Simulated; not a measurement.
# Y2O4Cu2, r2SCAN +U: a self-consistent calculation at fixed positions

Program: an electronic-structure code (development build), plane waves with its own PAW datasets. The cell matches entry 1531596 of the Crystallography Open Database, at 1.031 times its volume per atom.

## Input

Lengths are in Å, energies in eV and positions fractional. Keys for the starting density, mixing and convergence are left out.

```yaml
crystal:
  lattice:
    - [3.57533183, 0.0, 0.0]
    - [-1.78766592, 3.09632405, 0.0]
    - [0.0, 0.0, 11.5210413]
  atoms:
    - { symbol: "Y", position: [0.0, 0.0, 0.0] }
    - { symbol: "Y", position: [0.0, 0.0, 0.5] }
    - { symbol: O, position: [0.3333, 0.6667, 0.0905] }
    - { symbol: O, position: [0.6666, 0.3333, 0.5905] }
    - { symbol: O, position: [0.3333, 0.6667, 0.4095] }
    - { symbol: O, position: [0.6667, 0.3334, 0.9095] }
    - { symbol: Cu, position: [0.3333, 0.6667, 0.25] }
    - { symbol: Cu, position: [0.6666, 0.3333, 0.75] }
kpoints:
  mp_grid: { grid: [6, 6, 2], shift: [0.0, 0.0, 0.0] }
magnetization:
  spin_polarized: true
scf:
  occupations: { method: gaussian, width: 0.0139 }
hamiltonian:
  pseudopotentials: { kind: paw }
  xc: r2scan
  hubbard:
    projectors: all-electron-ortho-atomic
    sites: [{ species: Cu, l: d, u: 3.55, j: 0.99 }]
basis:
  ecutwfc: 500
```

## Result

- Free energy: -23265.7803 eV per cell, -2908.2225 eV per atom (its zero depends on the PAW datasets)
- Energy extrapolated to zero smearing: -23265.7803 eV per cell
- Valence electrons: 84
- k-points at the start of the run: 40
- Spin: collinear, with every site's spin moment under 0.01 μB

Electrons near each atom are the smooth valence density's integral over a sphere (radii in Å: Y 1.40, O 0.95, Cu 1.40). The spheres may overlap, only waves up to 11 Å⁻¹ are summed, and the values aren't ionic charges.

| Atom | Electrons |
|---|---|
| Y 1 | 8.91 |
| Y 2 | 8.91 |
| O 3 | 5.74 |
| O 4 | 5.74 |
| O 5 | 5.74 |
| O 6 | 5.74 |
| Cu 7 | 18.98 |
| Cu 8 | 18.98 |

Long-wave Fourier components of the smooth valence density, as its integral over the cell times exp(-iG·r), in electrons:

| h k l | d, Å | Re | Im |
|---|---|---|---|
| 0 0 2 | 5.761 | -8.38 | 0.00 |
| 1 -1 0 | 3.096 | -13.3 | -0.01 |
| 1 0 0 | 3.096 | -13.3 | -0.01 |
| 0 1 0 | 3.096 | -13.3 | 0.00 |
| 1 -1 1 | 2.990 | 33.6 | 0.01 |
| 1 -1 -1 | 2.990 | -33.6 | -0.01 |
| 1 0 1 | 2.990 | -33.6 | -0.01 |
| 1 0 -1 | 2.990 | 33.6 | 0.01 |
| 0 1 1 | 2.990 | 33.6 | 0.00 |
| 0 1 -1 | 2.990 | -33.6 | 0.00 |
| 0 0 4 | 2.880 | 27.4 | 0.00 |
| 1 -1 2 | 2.727 | 19.7 | 0.00 |
| 1 -1 -2 | 2.727 | 19.7 | 0.00 |
| 1 0 2 | 2.727 | 19.7 | 0.01 |

This state isn't known to be the ground state.
